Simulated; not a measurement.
# Ni2C4O8, a composed functional +U: a self-consistent calculation at fixed positions

Program: an electronic-structure code (development build), plane waves with its own PAW datasets. The cell is a known structure type with other elements put in, then strained and with its atoms displaced. It was generated, and needn't be a real material.

## Input

Lengths are in Å, energies in eV and positions fractional. Keys for the starting density, mixing and convergence are left out.

```yaml
crystal:
  lattice:
    - [-0.001994, 3.966362, 3.894018]
    - [4.006046, -0.019412, 3.911436]
    - [3.992852, 3.970587, -0.006218]
  atoms:
    - { symbol: Ni, position: [0.997385, 0.011664, 0.978355] }
    - { symbol: Ni, position: [0.245652, 0.262621, 0.224238] }
    - { symbol: C, position: [0.640647, 0.595025, 0.60899] }
    - { symbol: C, position: [0.14077, 0.615371, 0.638678] }
    - { symbol: C, position: [0.614253, 0.617831, 0.12978] }
    - { symbol: C, position: [0.628266, 0.13794, 0.632255] }
    - { symbol: O, position: [0.38319, 0.404424, 0.380552] }
    - { symbol: O, position: [0.409856, 0.85819, 0.849534] }
    - { symbol: O, position: [0.382884, 0.388117, 0.825333] }
    - { symbol: O, position: [0.901225, 0.385172, 0.84697] }
    - { symbol: O, position: [0.814673, 0.393841, 0.391622] }
    - { symbol: O, position: [0.852794, 0.835227, 0.894264] }
    - { symbol: O, position: [0.365675, 0.860076, 0.399358] }
    - { symbol: O, position: [0.8829, 0.871982, 0.39026] }
kpoints:
  mp_grid: { grid: [4, 4, 4], shift: [0.5, 0.5, 0.0] }
magnetization:
  spin_polarized: true
scf:
  occupations: { method: fermi_dirac }
hamiltonian:
  pseudopotentials: { kind: paw }
  xc:
    exchange: { pbe: { weight: 1.0, kappa: 1.136, mu: 0.1626 } }
    correlation: { pbe: 1.0 }
  hubbard:
    projectors: all-electron-ortho-atomic
    sites: [{ species: Ni, l: d, u: 6.15, j: 0.67 }]
basis:
  ecutwfc: 420
```

## Result

- Free energy: -17101.0250 eV per cell, -1221.5018 eV per atom (its zero depends on the PAW datasets)
- Energy extrapolated to zero smearing: -17100.8998 eV per cell
- Valence electrons: 100
- k-points at the start of the run: 32
- Spin: collinear
- Total spin moment of the cell: about 2.8 μB

Electrons near each atom are the smooth valence density's integral over a sphere (radii in Å: Ni 1.38, C 1.06, O 0.95). The spheres may overlap, only waves up to 11 Å⁻¹ are summed, and the values aren't ionic charges. The spin moments are the program's own, from other spheres that don't overlap.

| Atom | Electrons | Spin moment, μB |
|---|---|---|
| Ni 1 | 18.62 | 1.42 |
| Ni 2 | 18.00 | 1.52 |
| C 3 | 3.25 | -0.07 |
| C 4 | 3.27 | -0.05 |
| C 5 | 3.23 | -0.06 |
| C 6 | 3.23 | -0.04 |
| O 7 | 5.55 | -0.01 |
| O 8 | 5.50 | -0.03 |
| O 9 | 5.67 | -0.03 |
| O 10 | 5.61 | -0.02 |
| O 11 | 5.64 | -0.02 |
| O 12 | 5.55 | -0.04 |
| O 13 | 5.54 | -0.01 |
| O 14 | 5.48 | -0.01 |

Long-wave Fourier components of the smooth valence density, as the integral over the cell of the density times exp(-iG·r), in electrons:

| h k l | d, Å | Re | Im |
|---|---|---|---|
| 0 1 0 | 4.593 | 6.20 | -9.80 |
| 0 0 1 | 4.573 | 10.2 | -5.99 |
| 1 0 0 | 4.566 | 9.50 | -9.44 |
| 1 1 1 | 4.563 | 5.49 | 9.39 |
| 0 1 1 | 4.000 | 2.19 | -0.52 |
| 1 0 1 | 3.978 | 2.65 | -0.30 |
| 1 1 0 | 3.906 | 1.26 | -0.31 |
| 1 -1 0 | 2.826 | 26.6 | 2.13 |
| 1 1 2 | 2.816 | 25.9 | 5.46 |
| 1 2 1 | 2.799 | 26.9 | 0.92 |
| 0 1 -1 | 2.795 | 25.5 | -3.75 |
| 1 0 -1 | 2.791 | 26.4 | -2.34 |
| 2 1 1 | 2.779 | 26.7 | 0.64 |
| 0 2 1 | 2.412 | 9.41 | 9.72 |

This state isn't known to be the ground state.
